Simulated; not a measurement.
# Ag2O2Ni, a composed functional: a self-consistent calculation at fixed positions

Program: an electronic-structure code (development build), plane waves with its own PAW datasets. The cell is disordered. It was generated, and needn't be a real material.

## Input

Lengths are in Å, energies in eV and positions fractional. Keys for the starting density, mixing and convergence are left out.

```yaml
crystal:
  lattice:
    - [4.08979, -0.334577, -0.174026]
    - [-1.095599, 3.888107, 0.905016]
    - [-0.02136, 0.307232, 3.947467]
  atoms:
    - { symbol: Ag, position: [0.292608, 0.280032, 0.686935] }
    - { symbol: Ag, position: [0.829329, 0.961794, 0.239812] }
    - { symbol: O, position: [0.64071, 0.774218, 0.786603] }
    - { symbol: O, position: [0.787377, 0.287734, 0.562497] }
    - { symbol: Ni, position: [0.184468, 0.634396, 0.070384] }
kpoints:
  mp_grid: { grid: [5, 5, 5], shift: [0.5, 0.5, 0.0] }
magnetization:
  spin_polarized: false
scf:
  occupations: { method: gaussian, width: 0.0799 }
  lower_state_search: "off"
hamiltonian:
  pseudopotentials: { kind: paw }
  xc: { exchange: rpbe, correlation: lyp }
basis:
  ecutwfc: 420
```

## Result

- Free energy: -22167.5578 eV per cell, -4433.5116 eV per atom (its zero depends on the PAW datasets)
- Energy extrapolated to zero smearing: -22167.5509 eV per cell
- Valence electrons: 68
- k-points at the start of the run: 63
- Spin: not polarised

Electrons near each atom are the smooth valence density's integral over a sphere (radii in Å: Ag 1.40, O 0.95, Ni 1.38). The spheres may overlap, only waves up to 11 Å⁻¹ are summed, and the values aren't ionic charges.

| Atom | Electrons |
|---|---|
| Ag 1 | 18.40 |
| Ag 2 | 18.36 |
| O 3 | 5.58 |
| O 4 | 5.56 |
| Ni 5 | 17.60 |

Long-wave Fourier components of the smooth valence density, as the integral over the cell of the density times exp(-iG·r), in electrons:

| h k l | d, Å | Re | Im |
|---|---|---|---|
| 1 0 0 | 3.843 | 7.16 | -6.35 |
| 0 0 1 | 3.781 | 5.42 | -0.82 |
| 0 1 0 | 3.710 | 0.97 | 0.48 |
| 1 -1 0 | 3.308 | 7.44 | 16.7 |
| 0 1 1 | 3.147 | 11.2 | 8.86 |
| 1 -1 -1 | 2.805 | -19.3 | -4.06 |
| 1 0 1 | 2.771 | 16.0 | -21.7 |
| 1 0 -1 | 2.626 | -5.83 | 3.88 |
| 0 1 -1 | 2.329 | -17.9 | 24.0 |
| 1 1 0 | 2.298 | -1.37 | 21.1 |
| 1 -1 1 | 2.261 | -2.52 | 12.6 |
| 1 1 1 | 2.181 | 16.2 | -4.70 |
| 2 -1 0 | 2.018 | -10.3 | 7.78 |
| 1 -2 -1 | 1.983 | 6.82 | 13.1 |

This state isn't known to be the ground state. Spin polarisation was switched off, and a magnetic state may lie much lower.
